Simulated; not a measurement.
# Pd10Zn2, PBE: a self-consistent calculation at fixed positions

Program: an electronic-structure code (development build), plane waves with its own PAW datasets. The cell is a known structure type with other elements put in, then strained and with its atoms displaced. It was generated, and needn't be a real material.

## Input

Lengths are in Å, energies in eV and positions fractional. Keys for the starting density, mixing and convergence are left out.

```yaml
crystal:
  lattice:
    - [2.81775, 3.907735, 0.113717]
    - [2.804272, -3.898121, -0.195989]
    - [1.465037, -0.330763, -7.742402]
  atoms:
    - { symbol: Pd, position: [0.754635, 0.224904, 0.498754] }
    - { symbol: Zn, position: [0.75628, 0.784356, 0.715333] }
    - { symbol: Zn, position: [0.204556, 0.242847, 0.286872] }
    - { symbol: Pd, position: [0.242926, 0.263704, 0.992305] }
    - { symbol: Pd, position: [0.743992, 0.744399, 0.003813] }
    - { symbol: Pd, position: [0.136771, 0.871621, 0.502068] }
    - { symbol: Pd, position: [0.775002, 0.283139, 0.82035] }
    - { symbol: Pd, position: [0.721212, 0.212083, 0.167479] }
    - { symbol: Pd, position: [0.269878, 0.812334, 0.815125] }
    - { symbol: Pd, position: [0.193452, 0.726269, 0.178796] }
    - { symbol: Pd, position: [0.311092, 0.404035, 0.643377] }
    - { symbol: Pd, position: [0.611205, 0.688133, 0.348703] }
kpoints:
  mp_grid: { grid: [4, 4, 3], shift: [0.0, 0.5, 0.0] }
magnetization:
  spin_polarized: false
scf:
  occupations: { method: fermi_dirac }
  lower_state_search: "off"
hamiltonian:
  pseudopotentials: { kind: paw }
  xc: pbe
basis:
  ecutwfc: 420
```

## Result

- Free energy: -76366.2178 eV per cell, -6363.8515 eV per atom (its zero depends on the PAW datasets)
- Energy extrapolated to zero smearing: -76366.0438 eV per cell
- Valence electrons: 204
- k-points at the start of the run: 24
- Spin: not polarised

Electrons near each atom are the smooth valence density's integral over a sphere (radii in Å: Pd 1.40, Zn 1.40). The spheres may overlap, only waves up to 11 Å⁻¹ are summed, and the values aren't ionic charges.

| Atom | Electrons |
|---|---|
| Pd 1 | 17.39 |
| Zn 2 | 12.12 |
| Zn 3 | 12.18 |
| Pd 4 | 17.49 |
| Pd 5 | 17.53 |
| Pd 6 | 17.61 |
| Pd 7 | 17.48 |
| Pd 8 | 17.49 |
| Pd 9 | 17.47 |
| Pd 10 | 17.48 |
| Pd 11 | 17.44 |
| Pd 12 | 17.48 |

Long-wave Fourier components of the smooth valence density, as its integral over the cell times exp(-iG·r), in electrons:

| h k l | d, Å | Re | Im |
|---|---|---|---|
| 0 0 1 | 7.701 | 4.20 | 0.89 |
| 1 0 0 | 4.538 | -0.45 | 0.40 |
| 0 1 0 | 4.456 | -0.51 | 0.64 |
| 0 1 1 | 4.264 | -2.16 | -1.92 |
| 1 0 1 | 4.127 | 1.11 | 1.70 |
| 1 -1 0 | 3.893 | 0.67 | 2.26 |
| 0 0 2 | 3.850 | -3.56 | -1.50 |
| 1 0 -1 | 3.723 | -0.06 | 0.38 |
| 1 -1 -1 | 3.596 | -1.98 | 1.86 |
| 0 1 -1 | 3.547 | -1.93 | 1.52 |
| 1 -1 1 | 3.364 | 1.88 | 0.20 |
| 0 1 2 | 3.273 | 1.19 | -1.96 |
| 1 0 2 | 3.122 | -0.47 | -0.28 |
| 1 -1 -2 | 2.858 | 15.6 | -12.7 |

This state isn't known to be the ground state.
